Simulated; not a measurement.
# Lu2Mo6, a composed functional: a self-consistent calculation at fixed positions

Program: an electronic-structure code (development build), plane waves with its own PAW datasets. The cell is a known structure type with other elements put in, at an estimated volume. It was generated, and needn't be a real material.

## Input

Lengths are in Å, energies in eV and positions fractional. Keys for the starting density, mixing and convergence are left out.

```yaml
crystal:
  lattice:
    - [5.18000317, 0.0, 0.0]
    - [0.0, 5.18000317, 0.0]
    - [0.0, 0.0, 5.18000317]
  atoms:
    - { symbol: Lu, position: [0.0, 0.0, 0.0] }
    - { symbol: Lu, position: [0.5, 0.5, 0.5] }
    - { symbol: Mo, position: [0.25, 0.0, 0.5] }
    - { symbol: Mo, position: [0.5, 0.75, 0.0] }
    - { symbol: Mo, position: [0.75, 0.0, 0.5] }
    - { symbol: Mo, position: [0.5, 0.25, 0.0] }
    - { symbol: Mo, position: [0.0, 0.5, 0.75] }
    - { symbol: Mo, position: [0.0, 0.5, 0.25] }
kpoints:
  mp_grid: { grid: [4, 4, 4], shift: [0.0, 0.0, 0.0] }
magnetization:
  spin_polarized: false
scf:
  occupations: { method: cold, width: 0.0312 }
  lower_state_search: "off"
hamiltonian:
  pseudopotentials: { kind: paw }
  xc: { exchange: { b88: 0.21, pbe: 0.79 }, correlation: lyp }
basis:
  ecutwfc: 420
```

## Result

- Free energy: -59195.3362 eV per cell, -7399.4170 eV per atom (its zero depends on the PAW datasets)
- Energy extrapolated to zero smearing: -59195.3371 eV per cell
- Valence electrons: 134
- k-points at the start of the run: 10
- Spin: not polarised

Electrons near each atom are the smooth valence density's integral over a sphere (radii in Å: Lu 1.40, Mo 1.40). The spheres may overlap, only waves up to 11 Å⁻¹ are summed, and the values aren't ionic charges.

| Atom | Electrons |
|---|---|
| Lu 1 | 23.41 |
| Lu 2 | 23.41 |
| Mo 3 | 12.76 |
| Mo 4 | 12.76 |
| Mo 5 | 12.76 |
| Mo 6 | 12.76 |
| Mo 7 | 12.76 |
| Mo 8 | 12.76 |

Long-wave Fourier components of the smooth valence density, as its integral over the cell times exp(-iG·r), in electrons:

| h k l | d, Å | Re | Im |
|---|---|---|---|
| 0 1 1 | 3.663 | 19.7 | 0.00 |
| 0 1 -1 | 3.663 | 19.7 | 0.00 |
| 1 0 1 | 3.663 | 19.7 | 0.00 |
| 1 0 -1 | 3.663 | 19.7 | 0.00 |
| 1 1 0 | 3.663 | 19.7 | 0.00 |
| 1 -1 0 | 3.663 | 19.7 | 0.00 |
| 0 0 2 | 2.590 | 44.3 | 0.00 |
| 0 2 0 | 2.590 | 44.3 | 0.00 |
| 2 0 0 | 2.590 | 44.3 | 0.00 |
| 0 1 2 | 2.317 | 22.1 | 0.00 |
| 0 1 -2 | 2.317 | 22.1 | 0.00 |
| 0 2 1 | 2.317 | -22.1 | 0.00 |
| 0 2 -1 | 2.317 | -22.1 | 0.00 |
| 1 0 2 | 2.317 | -22.1 | 0.00 |

This state isn't known to be the ground state.
